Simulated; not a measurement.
# TeAg, RPBE: a self-consistent calculation at fixed positions

Program: an electronic-structure code (development build), plane waves with its own PAW datasets. The cell is a known structure type with other elements put in, at an estimated volume. It was generated, and needn't be a real material.

## Input

Lengths are in Å, energies in eV and positions fractional. Keys for the starting density, mixing and convergence are left out.

```yaml
crystal:
  lattice:
    - [0.0, 3.068529, 3.068529]
    - [3.068529, 0.0, 3.068529]
    - [3.068529, 3.068529, 0.0]
  atoms:
    - { symbol: Te, position: [0.0, 0.0, 0.0] }
    - { symbol: Ag, position: [0.25, 0.25, 0.25] }
kpoints:
  mp_grid: { grid: [5, 5, 5], shift: [0.0, 0.0, 0.0] }
magnetization:
  spin_polarized: false
scf:
  occupations: { method: gaussian, width: 0.1462 }
  lower_state_search: "off"
hamiltonian:
  pseudopotentials: { kind: paw }
  xc: rpbe
basis:
  ecutwfc: 420
```

## Result

- Free energy: -14587.1938 eV per cell, -7293.5969 eV per atom (its zero depends on the PAW datasets)
- Energy extrapolated to zero smearing: -14587.1891 eV per cell
- Valence electrons: 35
- k-points at the start of the run: 10
- Spin: not polarised

Electrons near each atom are the smooth valence density's integral over a sphere (radii in Å: Te 1.40, Ag 1.40). The spheres may overlap, only waves up to 11 Å⁻¹ are summed, and the values aren't ionic charges.

| Atom | Electrons |
|---|---|
| Te 1 | 14.16 |
| Ag 2 | 18.19 |

Long-wave Fourier components of the smooth valence density, as the integral over the cell of the density times exp(-iG·r), in electrons:

| h k l | d, Å | Re | Im |
|---|---|---|---|
| 0 0 1 | 3.543 | 10.6 | -14.0 |
| 0 1 0 | 3.543 | 10.6 | -14.0 |
| 1 0 0 | 3.543 | 10.6 | -14.0 |
| 1 1 1 | 3.543 | 10.6 | 14.0 |
| 0 1 1 | 3.068 | -3.26 | 0.00 |
| 1 0 1 | 3.068 | -3.26 | 0.00 |
| 1 1 0 | 3.068 | -3.26 | 0.00 |
| 0 1 -1 | 2.170 | 15.9 | 0.00 |
| 1 0 -1 | 2.170 | 15.9 | 0.00 |
| 1 1 2 | 2.170 | 15.9 | 0.00 |
| 1 2 1 | 2.170 | 15.9 | 0.00 |
| 1 -1 0 | 2.170 | 15.9 | 0.00 |
| 2 1 1 | 2.170 | 15.9 | 0.00 |
| 0 1 2 | 1.850 | 5.35 | 7.43 |

This state isn't known to be the ground state.
